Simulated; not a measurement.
# YbGe3, PBE: a self-consistent calculation at fixed positions

Program: an electronic-structure code (development build), plane waves with its own PAW datasets. The cell is a known structure type with other elements put in, then strained and with its atoms displaced. It was generated, and needn't be a real material.

## Input

Lengths are in Å, energies in eV and positions fractional. Keys for the starting density, mixing and convergence are left out.

```yaml
crystal:
  lattice:
    - [4.370515, 0.036118, 0.028294]
    - [0.036118, 4.12669, 0.034869]
    - [0.028294, 0.034869, 4.044116]
  atoms:
    - { symbol: Yb, position: [0.992474, 0.968801, 0.043136] }
    - { symbol: Ge, position: [0.989346, 0.470012, 0.499257] }
    - { symbol: Ge, position: [0.491167, 0.986646, 0.494704] }
    - { symbol: Ge, position: [0.524371, 0.482095, 0.932121] }
kpoints:
  mp_grid: { grid: [4, 4, 5], shift: [0.0, 0.0, 0.5] }
magnetization:
  spin_polarized: false
scf:
  occupations: { method: fermi_dirac }
  lower_state_search: "off"
hamiltonian:
  pseudopotentials: { kind: paw }
  xc: pbe
basis:
  ecutwfc: 420
```

## Result

- Free energy: -26681.0208 eV per cell, -6670.2552 eV per atom (its zero depends on the PAW datasets)
- Energy extrapolated to zero smearing: -26680.9881 eV per cell
- Valence electrons: 66
- k-points at the start of the run: 42
- Spin: not polarised

Electrons near each atom are the smooth valence density's integral over a sphere (radii in Å: Yb 1.40, Ge 1.40). The spheres may overlap, only waves up to 11 Å⁻¹ are summed, and the values aren't ionic charges.

| Atom | Electrons |
|---|---|
| Yb 1 | 22.27 |
| Ge 2 | 12.97 |
| Ge 3 | 12.94 |
| Ge 4 | 12.98 |

Long-wave Fourier components of the smooth valence density, as its integral over the cell times exp(-iG·r), in electrons:

| h k l | d, Å | Re | Im |
|---|---|---|---|
| 1 0 0 | 4.370 | 8.27 | 2.82 |
| 0 1 0 | 4.126 | 7.83 | 1.32 |
| 0 0 1 | 4.043 | 6.22 | -0.97 |
| 1 1 0 | 3.026 | 6.69 | -0.22 |
| 1 0 1 | 2.988 | 6.64 | -6.08 |
| 1 -1 0 | 2.975 | 6.25 | -3.50 |
| 1 0 -1 | 2.948 | 7.40 | 9.97 |
| 0 1 1 | 2.913 | 7.77 | -5.39 |
| 0 1 -1 | 2.864 | 5.09 | 11.3 |
| 1 1 1 | 2.448 | 38.7 | 6.44 |
| 1 -1 -1 | 2.400 | 37.0 | -5.19 |
| 1 1 -1 | 2.398 | 36.0 | 6.08 |
| 1 -1 1 | 2.393 | 37.6 | -5.29 |
| 2 0 0 | 2.185 | 35.8 | 0.79 |

This state isn't known to be the ground state.
